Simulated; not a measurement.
# PbTiO3, a composed functional: a self-consistent calculation at fixed positions

Program: an electronic-structure code (development build), plane waves with its own PAW datasets. The cell matches entry 2107522 of the Crystallography Open Database, at 0.970 times its volume per atom.

## Input

Lengths are in Å, energies in eV and positions fractional. Keys for the starting density, mixing and convergence are left out.

```yaml
crystal:
  lattice:
    - [3.86429698, 0.0, 0.0]
    - [0.0, 3.86429698, 0.0]
    - [0.0, 0.0, 4.09827485]
  atoms:
    - { symbol: Pb, position: [0.0, 0.0, 0.0] }
    - { symbol: Ti, position: [0.5, 0.5, 0.5368] }
    - { symbol: O, position: [0.5, 0.5, 0.11] }
    - { symbol: O, position: [0.5, 0.0, 0.609] }
    - { symbol: O, position: [0.0, 0.5, 0.609] }
kpoints:
  mp_grid: { grid: [5, 5, 5], shift: [0.5, 0.5, 0.0] }
magnetization:
  spin_polarized: false
scf:
  occupations: { method: fermi_dirac }
  lower_state_search: "off"
hamiltonian:
  pseudopotentials: { kind: paw }
  xc: { exchange: rpw86, correlation: vwn5 }
basis:
  ecutwfc: 420
```

## Result

- Free energy: -16379.9793 eV per cell, -3275.9959 eV per atom (its zero depends on the PAW datasets)
- Energy extrapolated to zero smearing: -16379.9793 eV per cell
- Valence electrons: 44
- k-points at the start of the run: 18
- Spin: not polarised

Electrons near each atom are the smooth valence density's integral over a sphere (radii in Å: Pb 1.40, Ti 1.40, O 0.95). The spheres may overlap, only waves up to 11 Å⁻¹ are summed, and the values aren't ionic charges.

| Atom | Electrons |
|---|---|
| Pb 1 | 11.87 |
| Ti 2 | 12.21 |
| O 3 | 5.78 |
| O 4 | 5.79 |
| O 5 | 5.79 |

Long-wave Fourier components of the smooth valence density, as its integral over the cell times exp(-iG·r), in electrons:

| h k l | d, Å | Re | Im |
|---|---|---|---|
| 0 0 1 | 4.098 | -3.04 | 5.23 |
| 0 1 0 | 3.864 | -4.39 | 0.00 |
| 1 0 0 | 3.864 | -4.39 | 0.00 |
| 0 1 1 | 2.812 | 10.3 | 1.20 |
| 0 1 -1 | 2.812 | 10.3 | -1.20 |
| 1 0 1 | 2.812 | 10.3 | 1.20 |
| 1 0 -1 | 2.812 | 10.3 | -1.20 |
| 1 1 0 | 2.732 | 9.13 | 0.00 |
| 1 -1 0 | 2.732 | 9.13 | 0.00 |
| 1 1 1 | 2.273 | 8.25 | -5.67 |
| 1 1 -1 | 2.273 | 8.25 | 5.67 |
| 1 -1 1 | 2.273 | 8.25 | -5.67 |
| 1 -1 -1 | 2.273 | 8.25 | 5.67 |
| 0 0 2 | 2.049 | 10.7 | -11.7 |

This state isn't known to be the ground state.
